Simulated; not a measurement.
# Cr2S2, a composed functional: a self-consistent calculation at fixed positions

Program: an electronic-structure code (development build), plane waves with its own PAW datasets. The cell is strained, with displaced atoms. It was generated, and needn't be a real material.

## Input

Lengths are in Å, energies in eV and positions fractional. Keys for the starting density, mixing and convergence are left out.

```yaml
crystal:
  lattice:
    - [3.470279, 0.014942, -0.003422]
    - [-1.7222, 3.03069, 0.009503]
    - [-0.00571, 0.015015, 5.850567]
  atoms:
    - { symbol: Cr, position: [0.982229, 0.026411, 0.99529], spin: 3.0 }
    - { symbol: Cr, position: [0.001961, 0.980776, 0.500337], spin: -3.0 }
    - { symbol: S, position: [0.382537, 0.670165, 0.251779] }
    - { symbol: S, position: [0.651476, 0.348592, 0.748857] }
kpoints:
  mp_grid: { grid: [6, 6, 3], shift: [0, 0, 0] }
magnetization:
  spin_polarized: true
scf:
  occupations: { method: cold, width: 0.1023 }
hamiltonian:
  pseudopotentials: { kind: paw }
  xc:
    exchange: hjs_pbesol
    correlation: pbesol
    exx: { coeff: 0.305, omega: 0.282 }
basis:
  ecutwfc: 420
```

## Result

- Free energy: -8503.0620 eV per cell, -2125.7655 eV per atom (its zero depends on the PAW datasets)
- Energy extrapolated to zero smearing: -8503.0620 eV per cell
- Valence electrons: 40
- k-points at the start of the run: 56
- Spin: collinear
- Total spin moment of the cell: about 0.0 μB

Electrons near each atom are the smooth valence density's integral over a sphere (radii in Å: Cr 1.40, S 1.32). The spheres may overlap, only waves up to 11 Å⁻¹ are summed, and the values aren't ionic charges. The spin moments are the program's own, from other spheres that don't overlap.

| Atom | Electrons | Spin moment, μB |
|---|---|---|
| Cr 1 | 13.28 | 3.26 |
| Cr 2 | 13.30 | -3.27 |
| S 3 | 5.61 | 0.00 |
| S 4 | 5.62 | 0.00 |

Long-wave Fourier components of the smooth valence density, as the integral over the cell of the density times exp(-iG·r), in electrons:

| h k l | d, Å | Re | Im |
|---|---|---|---|
| 0 0 1 | 5.851 | -0.10 | 0.38 |
| 0 1 0 | 3.038 | 15.8 | -0.23 |
| 1 0 0 | 3.025 | 15.2 | 1.35 |
| 1 -1 0 | 3.002 | 16.9 | 1.40 |
| 0 0 2 | 2.925 | 13.3 | 0.52 |
| 0 1 1 | 2.702 | 3.68 | -2.47 |
| 0 1 -1 | 2.691 | -3.74 | -2.58 |
| 1 0 1 | 2.688 | -3.30 | 1.72 |
| 1 0 -1 | 2.686 | 3.23 | 0.45 |
| 1 -1 -1 | 2.676 | -4.17 | 3.47 |
| 1 -1 1 | 2.667 | 3.64 | 3.59 |
| 0 1 2 | 2.113 | 15.1 | 0.01 |
| 1 0 2 | 2.104 | 15.3 | 0.94 |
| 1 0 -2 | 2.102 | 15.4 | 0.19 |

This state isn't known to be the ground state. A hybrid can settle in a wrong state on a partly filled d or f shell, so these values are doubtful.
